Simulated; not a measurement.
# Cs4F8O2Sb2, BLYP: a self-consistent calculation at fixed positions

Program: an electronic-structure code (development build), plane waves with its own PAW datasets. The cell is a known structure type with other elements put in, at an estimated volume. It was generated, and needn't be a real material.

## Input

Lengths are in Å, energies in eV and positions fractional. Keys for the starting density, mixing and convergence are left out.

```yaml
crystal:
  lattice:
    - [6.670574, 0.0, 0.0]
    - [3.335287, -7.293493, 0.0]
    - [0.0, 0.0, -7.144737]
  atoms:
    - { symbol: Cs, position: [0.56461, 0.87078, 0.75] }
    - { symbol: Cs, position: [0.43539, 0.12922, 0.25] }
    - { symbol: F, position: [0.114, 0.2166, 0.9481] }
    - { symbol: F, position: [0.886, 0.7834, 0.4481] }
    - { symbol: F, position: [0.3306, 0.7834, 0.0519] }
    - { symbol: F, position: [0.6694, 0.2166, 0.5519] }
    - { symbol: F, position: [0.886, 0.7834, 0.0519] }
    - { symbol: F, position: [0.114, 0.2166, 0.5519] }
    - { symbol: F, position: [0.6694, 0.2166, 0.9481] }
    - { symbol: F, position: [0.3306, 0.7834, 0.4481] }
    - { symbol: Cs, position: [0.24244, 0.51512, 0.75] }
    - { symbol: Cs, position: [0.75756, 0.48488, 0.25] }
    - { symbol: O, position: [0.7729, 0.4542, 0.75] }
    - { symbol: O, position: [0.2271, 0.5458, 0.25] }
    - { symbol: Sb, position: [0.89406, 0.21188, 0.75] }
    - { symbol: Sb, position: [0.10594, 0.78812, 0.25] }
kpoints:
  mp_grid: { grid: [3, 3, 3], shift: [0.0, 0.5, 0.0] }
magnetization:
  spin_polarized: false
scf:
  occupations: { method: methfessel_paxton, width: 0.2113 }
  lower_state_search: "off"
hamiltonian:
  pseudopotentials: { kind: paw }
  xc: blyp
basis:
  ecutwfc: 420
```

## Result

- Free energy: -43392.9457 eV per cell, -2712.0591 eV per atom (its zero depends on the PAW datasets)
- Energy extrapolated to zero smearing: -43392.9395 eV per cell
- Valence electrons: 134
- k-points at the start of the run: 8
- Spin: not polarised

Electrons near each atom are the smooth valence density's integral over a sphere (radii in Å: Cs 1.40, F 0.96, O 0.95, Sb 1.40). The spheres may overlap, only waves up to 11 Å⁻¹ are summed, and the values aren't ionic charges.

| Atom | Electrons |
|---|---|
| Cs 1 | 6.70 |
| Cs 2 | 6.70 |
| F 3 | 6.70 |
| F 4 | 6.70 |
| F 5 | 6.70 |
| F 6 | 6.70 |
| F 7 | 6.70 |
| F 8 | 6.70 |
| F 9 | 6.70 |
| F 10 | 6.70 |
| Cs 11 | 6.69 |
| Cs 12 | 6.69 |
| O 13 | 5.77 |
| O 14 | 5.77 |
| Sb 15 | 13.76 |
| Sb 16 | 13.76 |

Long-wave Fourier components of the smooth valence density, as its integral over the cell times exp(-iG·r), in electrons:

| h k l | d, Å | Re | Im |
|---|---|---|---|
| 0 1 0 | 7.293 | 1.70 | 0.00 |
| 1 0 0 | 6.066 | 17.0 | 0.00 |
| 1 1 0 | 6.066 | 17.0 | 0.00 |
| 0 1 1 | 5.104 | 32.8 | 0.00 |
| 0 1 -1 | 5.104 | -32.8 | 0.00 |
| 1 0 1 | 4.624 | -20.2 | 0.00 |
| 1 0 -1 | 4.624 | 20.2 | 0.00 |
| 1 1 1 | 4.624 | 20.2 | 0.00 |
| 1 1 -1 | 4.624 | -20.2 | 0.00 |
| 1 2 0 | 3.929 | -21.3 | 0.00 |
| 1 -1 0 | 3.929 | -21.3 | 0.00 |
| 0 2 0 | 3.647 | -44.7 | 0.00 |
| 0 0 2 | 3.572 | -8.02 | 0.00 |
| 1 2 1 | 3.443 | 25.6 | 0.00 |

This state isn't known to be the ground state.
